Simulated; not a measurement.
# La2Bi4O8I2, r2SCAN: a self-consistent calculation at fixed positions

Program: an electronic-structure code (development build), plane waves with its own PAW datasets. The cell is a slab in vacuum. It was generated, and needn't be a real material.

## Input

Lengths are in Å, energies in eV and positions fractional. Keys for the starting density, mixing and convergence are left out.

```yaml
crystal:
  lattice:
    - [9.395912, 0.0, 0.0]
    - [0.231818, -4.116716, 0.0]
    - [0.0, 0.0, 23.37247192]
  atoms:
    - { symbol: La, position: [0.974907, 0.043155, 0.46239743] }
    - { symbol: La, position: [0.964125, 0.073877, 0.63354595] }
    - { symbol: Bi, position: [0.724851, 0.486258, 0.36385665] }
    - { symbol: Bi, position: [0.71112, 0.512794, 0.53754197] }
    - { symbol: Bi, position: [0.254569, 0.520171, 0.3636757] }
    - { symbol: Bi, position: [0.236718, 0.528479, 0.53923203] }
    - { symbol: O, position: [0.838803, 0.047654, 0.37370083] }
    - { symbol: O, position: [0.827365, 0.014398, 0.54322245] }
    - { symbol: O, position: [0.817763, 0.509251, 0.46185712] }
    - { symbol: O, position: [0.822595, 0.536669, 0.6363243] }
    - { symbol: O, position: [0.132265, 0.968406, 0.37973213] }
    - { symbol: O, position: [0.121652, 0.066935, 0.54837457] }
    - { symbol: O, position: [0.124885, 0.513563, 0.45726494] }
    - { symbol: O, position: [0.130043, 0.597583, 0.63436793] }
    - { symbol: I, position: [0.480143, 0.041879, 0.46086187] }
    - { symbol: I, position: [0.46703, 0.067357, 0.63356046] }
kpoints:
  mp_grid: { grid: [2, 5, 1], shift: [0.0, 0.5, 0.0] }
magnetization:
  spin_polarized: false
scf:
  occupations: { method: cold, width: 0.0324 }
  lower_state_search: "off"
hamiltonian:
  pseudopotentials: { kind: paw }
  xc: r2scan
efield:
  axis: 3
  dipole_correction: true
basis:
  ecutwfc: 500
```

## Result

- Free energy: -81780.7876 eV per cell, -5111.2992 eV per atom (its zero depends on the PAW datasets)
- Energy extrapolated to zero smearing: -81780.7884 eV per cell
- Valence electrons: 164
- k-points at the start of the run: 6
- Spin: not polarised

Electrons near each atom are the smooth valence density's integral over a sphere (radii in Å: La 1.40, Bi 1.40, O 0.95, I 1.40). The spheres may overlap, only waves up to 11 Å⁻¹ are summed, and the values aren't ionic charges.

| Atom | Electrons |
|---|---|
| La 1 | 8.29 |
| La 2 | 8.18 |
| Bi 3 | 12.64 |
| Bi 4 | 12.71 |
| Bi 5 | 12.55 |
| Bi 6 | 12.62 |
| O 7 | 5.61 |
| O 8 | 5.69 |
| O 9 | 5.74 |
| O 10 | 5.56 |
| O 11 | 5.56 |
| O 12 | 5.67 |
| O 13 | 5.66 |
| O 14 | 5.50 |
| I 15 | 15.09 |
| I 16 | 14.99 |

Long-wave Fourier components of the smooth valence density, as the integral over the cell of the density times exp(-iG·r), in electrons:

| h k l | d, Å | Re | Im |
|---|---|---|---|
| 0 0 1 | 23.372 | -133 | -0.21 |
| 0 0 2 | 11.686 | 60.8 | 0.26 |
| 1 0 0 | 9.381 | 9.94 | 1.78 |
| 1 0 1 | 8.706 | -7.75 | -3.09 |
| 1 0 -1 | 8.706 | -9.03 | -0.10 |
| 0 0 3 | 7.791 | 5.87 | -0.06 |
| 1 0 2 | 7.316 | 3.62 | 2.91 |
| 1 0 -2 | 7.316 | 5.28 | -0.41 |
| 1 0 3 | 5.994 | 0.46 | -0.96 |
| 1 0 -3 | 5.994 | -0.35 | -1.44 |
| 0 0 4 | 5.843 | -30.9 | -0.51 |
| 1 0 4 | 4.960 | -2.67 | -2.16 |
| 1 0 -4 | 4.960 | -3.54 | 5.55 |
| 2 0 0 | 4.691 | -16.8 | 0.07 |

This state isn't known to be the ground state.
